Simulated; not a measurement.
# Cu2N8Mn3, a composed functional: a self-consistent calculation at fixed positions

Program: an electronic-structure code (development build), plane waves with its own PAW datasets. The cell is a known structure type with other elements put in, then strained and with its atoms displaced. It was generated, and needn't be a real material.

## Input

Lengths are in Å, energies in eV and positions fractional. Keys for the starting density, mixing and convergence are left out.

```yaml
crystal:
  lattice:
    - [4.985526, 2.870466, 0.013566]
    - [5.036329, -2.957872, 0.105188]
    - [1.113876, 0.067484, -4.923991]
  atoms:
    - { symbol: Cu, position: [0.26987, 0.272032, 0.549092] }
    - { symbol: Cu, position: [0.742802, 0.70006, 0.465495] }
    - { symbol: "N", position: [0.314054, 0.904667, 0.592566] }
    - { symbol: "N", position: [0.078078, 0.668803, 0.400275] }
    - { symbol: "N", position: [0.70949, 0.102163, 0.303072] }
    - { symbol: "N", position: [0.937331, 0.320514, 0.596734] }
    - { symbol: "N", position: [0.1082, 0.131759, 0.102752] }
    - { symbol: "N", position: [0.929504, 0.897451, 0.856099] }
    - { symbol: "N", position: [0.367919, 0.434531, 0.842874] }
    - { symbol: "N", position: [0.616475, 0.623835, 0.064831] }
    - { symbol: Mn, position: [0.260648, 0.758671, 0.018339] }
    - { symbol: Mn, position: [0.737761, 0.233853, 0.993091] }
    - { symbol: Mn, position: [0.969972, 0.028595, 0.485841] }
kpoints:
  mp_grid: { grid: [4, 4, 4], shift: [0.0, 0.5, 0.0] }
magnetization:
  spin_polarized: false
scf:
  occupations: { method: fermi_dirac }
  lower_state_search: "off"
hamiltonian:
  pseudopotentials: { kind: paw }
  xc: { exchange: { rpbe: 0.66, pbe: 0.34 }, correlation: pbe }
basis:
  ecutwfc: 420
```

## Result

- Free energy: -28029.8679 eV per cell, -2156.1437 eV per atom (its zero depends on the PAW datasets)
- Energy extrapolated to zero smearing: -28029.7064 eV per cell
- Valence electrons: 123
- k-points at the start of the run: 32
- Spin: not polarised

Electrons near each atom are the smooth valence density's integral over a sphere (radii in Å: Cu 1.40, N 1.02, Mn 1.40). The spheres may overlap, only waves up to 11 Å⁻¹ are summed, and the values aren't ionic charges.

| Atom | Electrons |
|---|---|
| Cu 1 | 19.02 |
| Cu 2 | 18.84 |
| N 3 | 4.67 |
| N 4 | 4.77 |
| N 5 | 5.10 |
| N 6 | 4.93 |
| N 7 | 4.59 |
| N 8 | 4.76 |
| N 9 | 4.52 |
| N 10 | 4.56 |
| Mn 11 | 15.38 |
| Mn 12 | 15.84 |
| Mn 13 | 16.42 |

Long-wave Fourier components of the smooth valence density, as its integral over the cell times exp(-iG·r), in electrons:

| h k l | d, Å | Re | Im |
|---|---|---|---|
| 0 1 0 | 5.061 | 9.41 | -2.44 |
| 1 0 0 | 4.956 | 14.0 | 1.12 |
| 0 0 1 | 4.935 | -19.4 | 0.34 |
| 1 1 0 | 4.899 | 11.8 | -1.68 |
| 1 1 1 | 3.911 | 39.5 | -0.52 |
| 1 0 1 | 3.755 | -3.33 | -2.04 |
| 0 1 1 | 3.686 | 5.00 | -0.54 |
| 0 1 -1 | 3.398 | -12.3 | 4.48 |
| 1 0 -1 | 3.286 | -23.2 | 0.60 |
| 1 1 -1 | 3.162 | 40.6 | 3.56 |
| 1 -1 0 | 2.913 | 19.2 | 2.49 |
| 1 2 0 | 2.878 | 27.9 | -0.17 |
| 2 1 0 | 2.821 | 14.1 | 3.16 |
| 1 2 1 | 2.693 | -21.0 | 0.00 |

This state isn't known to be the ground state.
